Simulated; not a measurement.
# PbNiSe6, PBE: a self-consistent calculation at fixed positions

Program: an electronic-structure code (development build), plane waves with its own PAW datasets. The cell is a known structure type with other elements put in, then strained and with its atoms displaced. It was generated, and needn't be a real material.

## Input

Lengths are in Å, energies in eV and positions fractional. Keys for the starting density, mixing and convergence are left out.

```yaml
crystal:
  lattice:
    - [3.181166, 5.440679, -0.125122]
    - [-3.384283, 5.557948, 0.047175]
    - [-0.086624, -3.706514, 5.580892]
  atoms:
    - { symbol: Pb, position: [0.432614, 0.459156, 0.464972] }
    - { symbol: Ni, position: [0.986492, 0.035546, 0.957919] }
    - { symbol: Se, position: [0.244126, 0.543227, 0.714637] }
    - { symbol: Se, position: [0.914166, 0.269258, 0.797227] }
    - { symbol: Se, position: [0.563276, 0.924944, 0.739199] }
    - { symbol: Se, position: [0.726505, 0.376635, 0.208781] }
    - { symbol: Se, position: [0.075999, 0.72838, 0.208602] }
    - { symbol: Se, position: [0.401171, 0.112899, 0.290076] }
kpoints:
  mp_grid: { grid: [4, 4, 3], shift: [0.5, 0.0, 0.5] }
magnetization:
  spin_polarized: false
scf:
  occupations: { method: methfessel_paxton, width: 0.0326 }
  lower_state_search: "off"
hamiltonian:
  pseudopotentials: { kind: paw }
  xc: pbe
basis:
  ecutwfc: 420
```

## Result

- Free energy: -50551.9220 eV per cell, -6318.9902 eV per atom (its zero depends on the PAW datasets)
- Energy extrapolated to zero smearing: -50551.9217 eV per cell
- Valence electrons: 128
- k-points at the start of the run: 24
- Spin: not polarised

Electrons near each atom are the smooth valence density's integral over a sphere (radii in Å: Pb 1.40, Ni 1.38, Se 1.40). The spheres may overlap, only waves up to 11 Å⁻¹ are summed, and the values aren't ionic charges.

| Atom | Electrons |
|---|---|
| Pb 1 | 12.85 |
| Ni 2 | 17.82 |
| Se 3 | 15.04 |
| Se 4 | 15.12 |
| Se 5 | 14.66 |
| Se 6 | 14.71 |
| Se 7 | 14.83 |
| Se 8 | 15.45 |

Long-wave Fourier components of the smooth valence density, as its integral over the cell times exp(-iG·r), in electrons:

| h k l | d, Å | Re | Im |
|---|---|---|---|
| 0 0 1 | 5.548 | 8.56 | 2.16 |
| 0 1 0 | 5.479 | 1.14 | -15.2 |
| 1 1 -1 | 5.244 | 8.71 | -9.87 |
| 1 0 0 | 5.174 | 4.74 | -5.21 |
| 1 0 -1 | 4.731 | 34.4 | 7.56 |
| 0 1 -1 | 4.632 | 21.8 | -7.81 |
| 1 1 0 | 4.553 | 20.4 | 9.78 |
| 0 1 1 | 3.430 | 17.0 | 1.78 |
| 1 1 -2 | 3.343 | 10.8 | -2.74 |
| 1 -1 0 | 3.277 | -12.3 | 4.59 |
| 1 2 -1 | 3.250 | -15.2 | -7.07 |
| 1 0 1 | 3.244 | 28.0 | 16.8 |
| 2 1 -1 | 3.149 | -15.4 | -3.94 |
| 1 0 -2 | 2.924 | 8.68 | -2.25 |

This state isn't known to be the ground state.
